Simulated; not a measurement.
# Fe2Sb2Er, PBE +U with spin-orbit coupling: a self-consistent calculation at fixed positions

Program: an electronic-structure code (development build), plane waves with its own PAW datasets. The cell is a known structure type with other elements put in, at an estimated volume. It was generated, and needn't be a real material.

## Input

Lengths are in Å, energies in eV and positions fractional. Keys for the starting density, mixing and convergence are left out.

```yaml
crystal:
  lattice:
    - [0.0, 4.303555, 0.0]
    - [4.303555, 0.0, 0.0]
    - [2.151778, 2.151778, -5.700678]
  atoms:
    - { symbol: Fe, position: [0.75, 0.25, 0.5] }
    - { symbol: Fe, position: [0.25, 0.75, 0.5] }
    - { symbol: Sb, position: [0.375, 0.375, 0.25] }
    - { symbol: Sb, position: [0.625, 0.625, 0.75] }
    - { symbol: Er, position: [0.0, 0.0, 0.0] }
kpoints:
  mp_grid: { grid: [5, 5, 3], shift: [0.0, 0.0, 0.0] }
magnetization:
  noncollinear: true
  spin_orbit: true
scf:
  occupations: { method: fermi_dirac }
hamiltonian:
  pseudopotentials: { kind: paw_fr }
  xc: pbe
  hubbard:
    projectors: all-electron-ortho-atomic
    sites: [{ species: Er, l: f, u: 8.25, j: 0.71 }]
    double_counting: amf
basis:
  ecutwfc: 420
```

## Result

- Free energy: -34042.2874 eV per cell, -6808.4575 eV per atom (its zero depends on the PAW datasets)
- Energy extrapolated to zero smearing: -34042.1559 eV per cell
- Valence electrons: 84
- k-points at the start of the run: 38 (the crystal's symmetry wasn't imposed)
- Spin: spinor wavefunctions, with every site's spin moment under 0.01 μB

Electrons near each atom are the smooth valence density's integral over a sphere (radii in Å: Fe 1.40, Sb 1.40, Er 1.40). The spheres may overlap, only waves up to 11 Å⁻¹ are summed, and the values aren't ionic charges.

| Atom | Electrons |
|---|---|
| Fe 1 | 15.65 |
| Fe 2 | 15.65 |
| Sb 3 | 13.34 |
| Sb 4 | 13.34 |
| Er 5 | 19.86 |

Eigenvalues of the Hubbard occupation matrices (spin and orbital together):

- Er 5 4f: 0.00 0.00 0.81 0.81 0.99 0.99 1.00 1.00 1.00 1.00 1.00 1.00 1.00 1.00

Long-wave Fourier components of the smooth valence density, as its integral over the cell times exp(-iG·r), in electrons:

| h k l | d, Å | Re | Im |
|---|---|---|---|
| 0 0 1 | 5.701 | -9.94 | 0.00 |
| 0 1 1 | 4.026 | 1.58 | 0.00 |
| 1 0 1 | 4.026 | 1.58 | 0.00 |
| 0 1 0 | 4.026 | 1.58 | 0.00 |
| 1 0 0 | 4.026 | 1.58 | 0.00 |
| 1 -1 0 | 3.043 | 9.44 | 0.00 |
| 1 1 1 | 3.043 | 9.44 | 0.00 |
| 0 0 2 | 2.850 | 19.1 | 0.00 |
| 0 1 2 | 2.849 | 26.0 | 0.00 |
| 1 0 2 | 2.849 | 26.0 | 0.00 |
| 0 1 -1 | 2.849 | 26.0 | 0.00 |
| 1 0 -1 | 2.849 | 26.0 | 0.00 |
| 1 1 2 | 2.684 | 34.8 | 0.00 |
| 1 -1 1 | 2.684 | 34.8 | 0.00 |

This state isn't known to be the ground state. An open f shell has many self-consistent states, and a run often ends in a higher one.
